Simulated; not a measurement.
# CrAs, r2SCAN: a self-consistent calculation at fixed positions

Program: an electronic-structure code (development build), plane waves with its own PAW datasets. The cell is a known structure type with other elements put in, at an estimated volume. It was generated, and needn't be a real material.

## Input

Lengths are in Å, energies in eV and positions fractional. Keys for the starting density, mixing and convergence are left out.

```yaml
crystal:
  lattice:
    - [0.0, 2.52641137, 2.52641137]
    - [2.52641137, 0.0, 2.52641137]
    - [2.52641137, 2.52641137, 0.0]
  atoms:
    - { symbol: Cr, position: [0.0, 0.0, 0.0], spin: 3.0 }
    - { symbol: As, position: [0.5, 0.5, 0.5] }
kpoints:
  mp_grid: { grid: [6, 6, 6], shift: [0.0, 0.0, 0.0] }
magnetization:
  spin_polarized: true
scf:
  occupations: { method: gaussian, width: 0.0424 }
hamiltonian:
  pseudopotentials: { kind: paw }
  xc: r2scan
basis:
  ecutwfc: 500
```

## Result

- Free energy: -8247.8193 eV per cell, -4123.9096 eV per atom (its zero depends on the PAW datasets)
- Energy extrapolated to zero smearing: -8247.8189 eV per cell
- Valence electrons: 29
- k-points at the start of the run: 16
- Spin: collinear
- Total spin moment of the cell: about 2.9 μB

Electrons near each atom are the smooth valence density's integral over a sphere (radii in Å: Cr 1.40, As 1.40). The spheres may overlap, only waves up to 11 Å⁻¹ are summed, and the values aren't ionic charges. The spin moments are the program's own, from other spheres that don't overlap.

| Atom | Electrons | Spin moment, μB |
|---|---|---|
| Cr 1 | 13.35 | 2.91 |
| As 2 | 14.44 | -0.16 |

Long-wave Fourier components of the smooth valence density, as the integral over the cell of the density times exp(-iG·r), in electrons:

| h k l | d, Å | Re | Im |
|---|---|---|---|
| 0 0 1 | 2.917 | -0.71 | 0.00 |
| 0 1 0 | 2.917 | -0.71 | 0.00 |
| 1 0 0 | 2.917 | -0.71 | 0.00 |
| 1 1 1 | 2.917 | -0.71 | 0.00 |
| 0 1 1 | 2.526 | 17.1 | 0.00 |
| 1 0 1 | 2.526 | 17.1 | 0.00 |
| 1 1 0 | 2.526 | 17.1 | 0.00 |
| 0 1 -1 | 1.786 | 12.1 | 0.00 |
| 1 0 -1 | 1.786 | 12.1 | 0.00 |
| 1 1 2 | 1.786 | 12.1 | 0.00 |
| 1 2 1 | 1.786 | 12.1 | 0.00 |
| 1 -1 0 | 1.786 | 12.1 | 0.00 |
| 2 1 1 | 1.786 | 12.1 | 0.00 |
| 0 1 2 | 1.524 | -0.50 | 0.00 |

This state isn't known to be the ground state.
